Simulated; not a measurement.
# TbRbO2, BLYP: a self-consistent calculation at fixed positions

Program: an electronic-structure code (development build), plane waves with its own PAW datasets. The cell is a known structure type with other elements put in, at an estimated volume. It was generated, and needn't be a real material.

## Input

Lengths are in Å, energies in eV and positions fractional. Keys for the starting density, mixing and convergence are left out.

```yaml
crystal:
  lattice:
    - [3.549942, 0.0, 0.0]
    - [-1.774971, 3.074347, 0.0]
    - [-1.774971, 1.024782, 6.469799]
  atoms:
    - { symbol: Tb, position: [0.5, 0.5, 0.5] }
    - { symbol: Rb, position: [0.0, 0.0, 0.0] }
    - { symbol: O, position: [0.22, 0.78, 0.66] }
    - { symbol: O, position: [0.78, 0.22, 0.34] }
kpoints:
  mp_grid: { grid: [6, 6, 3], shift: [0.0, 0.0, 0.0] }
magnetization:
  spin_polarized: false
scf:
  occupations: { method: fermi_dirac }
  lower_state_search: "off"
hamiltonian:
  pseudopotentials: { kind: paw }
  xc: blyp
basis:
  ecutwfc: 420
```

## Result

- Free energy: -14384.0422 eV per cell, -3596.0105 eV per atom (its zero depends on the PAW datasets)
- Energy extrapolated to zero smearing: -14383.8159 eV per cell
- Valence electrons: 40
- k-points at the start of the run: 34
- Spin: not polarised

Electrons near each atom are the smooth valence density's integral over a sphere (radii in Å: Tb 1.40, Rb 1.40, O 0.95). The spheres may overlap, only waves up to 11 Å⁻¹ are summed, and the values aren't ionic charges.

| Atom | Electrons |
|---|---|
| Tb 1 | 17.04 |
| Rb 2 | 7.50 |
| O 3 | 5.67 |
| O 4 | 5.67 |

Long-wave Fourier components of the smooth valence density, as its integral over the cell times exp(-iG·r), in electrons:

| h k l | d, Å | Re | Im |
|---|---|---|---|
| 0 0 1 | 6.470 | -15.6 | 0.00 |
| 0 0 2 | 3.235 | 12.7 | 0.00 |
| 0 1 0 | 3.037 | -5.73 | 0.00 |
| 1 0 0 | 3.037 | -5.73 | 0.00 |
| 1 -1 -1 | 3.037 | -5.73 | 0.00 |
| 1 0 -1 | 2.931 | 7.05 | 0.00 |
| 0 1 1 | 2.931 | 7.05 | 0.00 |
| 1 -1 0 | 2.931 | 7.05 | 0.00 |
| 1 0 1 | 2.597 | 19.8 | 0.00 |
| 0 1 -1 | 2.597 | 19.8 | 0.00 |
| 1 -1 -2 | 2.597 | 19.8 | 0.00 |
| 0 1 2 | 2.410 | -0.55 | 0.00 |
| 1 0 -2 | 2.410 | -0.55 | 0.00 |
| 1 -1 1 | 2.410 | -0.56 | 0.00 |

This state isn't known to be the ground state.
